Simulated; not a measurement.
# CaF, PBE: a self-consistent calculation at fixed positions

Program: an electronic-structure code (development build), plane waves with its own PAW datasets. The cell is a known structure type with other elements put in, then strained and with its atoms displaced. It was generated, and needn't be a real material.

## Input

Lengths are in Å, energies in eV and positions fractional. Keys for the starting density, mixing and convergence are left out.

```yaml
crystal:
  lattice:
    - [-0.002441, 2.761084, 2.734742]
    - [2.718018, 0.031595, 2.700706]
    - [2.703796, 2.712826, 0.045817]
  atoms:
    - { symbol: Ca, position: [0.012993, 0.059358, 0.022404] }
    - { symbol: F, position: [0.503677, 0.560618, 0.426768] }
kpoints:
  mp_grid: { grid: [6, 6, 6], shift: [0.5, 0.5, 0.0] }
magnetization:
  spin_polarized: false
scf:
  occupations: { method: fermi_dirac, width: 0.0178 }
  lower_state_search: "off"
hamiltonian:
  pseudopotentials: { kind: paw }
  xc: pbe
basis:
  ecutwfc: 420
```

## Result

- Free energy: -2627.0328 eV per cell, -1313.5164 eV per atom (its zero depends on the PAW datasets)
- Energy extrapolated to zero smearing: -2627.0319 eV per cell
- Valence electrons: 17
- k-points at the start of the run: 108
- Spin: not polarised

Electrons near each atom are the smooth valence density's integral over a sphere (radii in Å: Ca 1.40, F 0.96). The spheres may overlap, only waves up to 11 Å⁻¹ are summed, and the values aren't ionic charges.

| Atom | Electrons |
|---|---|
| Ca 1 | 8.39 |
| F 2 | 6.66 |

Long-wave Fourier components of the smooth valence density, as its integral over the cell times exp(-iG·r), in electrons:

| h k l | d, Å | Re | Im |
|---|---|---|---|
| 1 0 0 | 3.161 | 0.20 | -0.35 |
| 1 1 1 | 3.157 | -0.81 | -3.59 |
| 0 1 0 | 3.108 | 0.18 | -0.02 |
| 0 0 1 | 3.087 | 0.65 | -3.29 |
| 1 0 1 | 2.720 | 9.71 | 1.07 |
| 0 1 1 | 2.712 | 9.61 | -2.10 |
| 1 1 0 | 2.694 | 9.31 | -4.26 |
| 2 1 1 | 1.943 | 6.52 | -2.03 |
| 1 -1 0 | 1.927 | 6.82 | 2.31 |
| 1 2 1 | 1.916 | 5.49 | -3.98 |
| 1 1 2 | 1.915 | 5.76 | -0.40 |
| 1 0 -1 | 1.907 | 6.66 | -1.55 |
| 0 1 -1 | 1.887 | 5.66 | -3.51 |
| 2 0 1 | 1.654 | -0.38 | -1.99 |

This state isn't known to be the ground state.
